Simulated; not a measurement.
# Yb2Li2S2, PBE: a self-consistent calculation at fixed positions

Program: an electronic-structure code (development build), plane waves with its own PAW datasets. The cell is a known structure type with other elements put in, then strained and with its atoms displaced. It was generated, and needn't be a real material.

## Input

Lengths are in Å, energies in eV and positions fractional. Keys for the starting density, mixing and convergence are left out.

```yaml
crystal:
  lattice:
    - [2.558215, 4.392358, 0.015051]
    - [-2.463242, 4.337525, -0.004071]
    - [0.031405, 0.010411, 8.278066]
  atoms:
    - { symbol: Yb, position: [0.97741, 0.024993, 0.019994] }
    - { symbol: Yb, position: [0.018398, 0.977087, 0.492708] }
    - { symbol: Li, position: [0.689714, 0.622827, 0.239337] }
    - { symbol: Li, position: [0.348492, 0.334069, 0.737747] }
    - { symbol: S, position: [0.390494, 0.298144, 0.253713] }
    - { symbol: S, position: [0.631828, 0.657058, 0.754677] }
kpoints:
  mp_grid: { grid: [4, 4, 2], shift: [0.0, 0.0, 0.0] }
magnetization:
  spin_polarized: true
scf:
  occupations: { method: fermi_dirac }
hamiltonian:
  pseudopotentials: { kind: paw }
  xc: pbe
basis:
  ecutwfc: 420
```

## Result

- Free energy: -29807.1320 eV per cell, -4967.8553 eV per atom (its zero depends on the PAW datasets)
- Energy extrapolated to zero smearing: -29807.0685 eV per cell
- Valence electrons: 66
- k-points at the start of the run: 20
- Spin: collinear, with every site's spin moment under 0.01 μB

Electrons near each atom are the smooth valence density's integral over a sphere (radii in Å: Yb 1.40, Li 1.40, S 1.32). The spheres may overlap, only waves up to 11 Å⁻¹ are summed, and the values aren't ionic charges.

| Atom | Electrons |
|---|---|
| Yb 1 | 21.91 |
| Yb 2 | 21.90 |
| Li 3 | 2.44 |
| Li 4 | 2.40 |
| S 5 | 5.10 |
| S 6 | 5.08 |

Long-wave Fourier components of the smooth valence density, as its integral over the cell times exp(-iG·r), in electrons:

| h k l | d, Å | Re | Im |
|---|---|---|---|
| 0 0 1 | 8.278 | -0.14 | -3.85 |
| 1 0 0 | 4.394 | 30.6 | 1.24 |
| 1 1 0 | 4.364 | 34.7 | 0.01 |
| 0 1 0 | 4.311 | 32.1 | -1.09 |
| 0 0 2 | 4.139 | 25.2 | -3.20 |
| 1 0 1 | 3.893 | -1.53 | 1.91 |
| 1 0 -1 | 3.868 | 1.20 | 8.42 |
| 1 1 1 | 3.864 | 3.29 | -4.01 |
| 1 1 -1 | 3.857 | -3.50 | 1.49 |
| 0 1 -1 | 3.832 | 3.58 | -1.46 |
| 0 1 1 | 3.816 | -4.00 | -8.79 |
| 1 0 2 | 3.025 | 38.5 | -2.63 |
| 1 1 2 | 3.007 | 35.3 | -2.11 |
| 1 0 -2 | 3.001 | 36.9 | 2.40 |

This state isn't known to be the ground state.
